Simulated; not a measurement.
# B3Cu2Ca, a composed functional: a self-consistent calculation at fixed positions

Program: an electronic-structure code (development build), plane waves with its own PAW datasets. The cell is a known structure type with other elements put in, at an estimated volume. It was generated, and needn't be a real material.

## Input

Lengths are in Å, energies in eV and positions fractional. Keys for the starting density, mixing and convergence are left out.

```yaml
crystal:
  lattice:
    - [2.330938, 4.037301, 0.0]
    - [-2.330938, 4.037301, 0.0]
    - [0.0, 0.0, 3.721419]
  atoms:
    - { symbol: B, position: [0.5, 0.5, 0.5] }
    - { symbol: B, position: [0.5, 0.0, 0.5] }
    - { symbol: B, position: [0.0, 0.5, 0.5] }
    - { symbol: Cu, position: [0.3333, 0.3334, 0.0] }
    - { symbol: Cu, position: [0.6666, 0.6667, 0.0] }
    - { symbol: Ca, position: [0.0, 0.0, 0.0] }
kpoints:
  mp_grid: { grid: [5, 5, 5], shift: [0.0, 0.0, 0.5] }
magnetization:
  spin_polarized: false
scf:
  occupations: { method: fermi_dirac, width: 0.0439 }
  lower_state_search: "off"
hamiltonian:
  pseudopotentials: { kind: paw }
  xc: { exchange: { pbe: 0.62, b88: 0.38 }, correlation: pbe }
basis:
  ecutwfc: 420
```

## Result

- Free energy: -15541.3941 eV per cell, -2590.2323 eV per atom (its zero depends on the PAW datasets)
- Energy extrapolated to zero smearing: -15541.3891 eV per cell
- Valence electrons: 57
- k-points at the start of the run: 27
- Spin: not polarised

Electrons near each atom are the smooth valence density's integral over a sphere (radii in Å: B 1.15, Cu 1.40, Ca 1.40). The spheres may overlap, only waves up to 11 Å⁻¹ are summed, and the values aren't ionic charges.

| Atom | Electrons |
|---|---|
| B 1 | 2.54 |
| B 2 | 2.54 |
| B 3 | 2.54 |
| Cu 4 | 18.98 |
| Cu 5 | 18.98 |
| Ca 6 | 8.74 |

Long-wave Fourier components of the smooth valence density, as its integral over the cell times exp(-iG·r), in electrons:

| h k l | d, Å | Re | Im |
|---|---|---|---|
| 0 1 0 | 4.037 | -11.1 | 0.01 |
| 1 0 0 | 4.037 | -11.1 | -0.01 |
| 1 1 0 | 4.037 | -11.1 | 0.00 |
| 0 0 1 | 3.721 | 33.0 | 0.00 |
| 0 1 1 | 2.736 | -7.63 | 0.00 |
| 0 1 -1 | 2.736 | -7.63 | 0.00 |
| 1 0 1 | 2.736 | -7.63 | 0.00 |
| 1 0 -1 | 2.736 | -7.63 | 0.00 |
| 1 1 1 | 2.736 | -7.62 | 0.00 |
| 1 1 -1 | 2.736 | -7.62 | 0.00 |
| 1 -1 0 | 2.331 | 28.8 | 0.02 |
| 1 2 0 | 2.331 | 28.8 | -0.01 |
| 2 1 0 | 2.331 | 28.8 | 0.01 |
| 0 2 0 | 2.019 | -6.48 | 0.01 |

This state isn't known to be the ground state.
